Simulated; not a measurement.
# LuHf, r2SCAN +U: a self-consistent calculation at fixed positions

Program: an electronic-structure code (development build), plane waves with its own PAW datasets. The cell is a known structure type with other elements put in, then strained and with its atoms displaced. It was generated, and needn't be a real material.

## Input

Lengths are in Å, energies in eV and positions fractional. Keys for the starting density, mixing and convergence are left out.

```yaml
crystal:
  lattice:
    - [3.485181, 0.043015, 0.002392]
    - [0.043015, 3.50577, -0.007115]
    - [0.002392, -0.007115, 3.534349]
  atoms:
    - { symbol: Lu, position: [0.524674, 0.493496, 0.507064] }
    - { symbol: Hf, position: [0.012672, 0.003644, 0.020366] }
kpoints:
  mp_grid: { grid: [5, 5, 5], shift: [0.5, 0.0, 0.0] }
magnetization:
  spin_polarized: false
scf:
  occupations: { method: fermi_dirac }
  lower_state_search: "off"
hamiltonian:
  pseudopotentials: { kind: paw }
  xc: r2scan
  hubbard:
    projectors: all-electron-ortho-atomic
    sites: [{ species: Lu, l: f, u_eff: 3.77 }]
basis:
  ecutwfc: 500
```

## Result

- Free energy: -30475.7978 eV per cell, -15237.8989 eV per atom (its zero depends on the PAW datasets)
- Energy extrapolated to zero smearing: -30475.7409 eV per cell
- Valence electrons: 51
- k-points at the start of the run: 63
- Spin: not polarised

Electrons near each atom are the smooth valence density's integral over a sphere (radii in Å: Lu 1.40, Hf 1.40). The spheres may overlap, only waves up to 11 Å⁻¹ are summed, and the values aren't ionic charges.

| Atom | Electrons |
|---|---|
| Lu 1 | 23.19 |
| Hf 2 | 24.09 |

Eigenvalues of the Hubbard occupation matrices (for one spin):

- Lu 1 4f: 1.00 1.00 1.00 1.00 1.00 1.00 1.00

Long-wave Fourier components of the smooth valence density, as its integral over the cell times exp(-iG·r), in electrons:

| h k l | d, Å | Re | Im |
|---|---|---|---|
| 0 0 1 | 3.534 | 0.24 | -1.62 |
| 0 1 0 | 3.505 | 0.38 | -1.20 |
| 1 0 0 | 3.484 | 0.52 | 1.37 |
| 1 1 0 | 2.502 | 30.2 | -3.28 |
| 0 1 -1 | 2.494 | 30.2 | 2.88 |
| 0 1 1 | 2.484 | 30.0 | -2.32 |
| 1 0 1 | 2.483 | 29.6 | -6.10 |
| 1 0 -1 | 2.479 | 30.0 | -0.94 |
| 1 -1 0 | 2.441 | 29.5 | -3.75 |
| 1 1 -1 | 2.044 | -0.38 | 1.20 |
| 1 1 1 | 2.040 | -0.58 | -0.80 |
| 1 -1 1 | 2.012 | -0.28 | 0.76 |
| 1 -1 -1 | 2.005 | -0.32 | 2.75 |
| 0 0 2 | 1.767 | 21.0 | -3.62 |

This state isn't known to be the ground state.
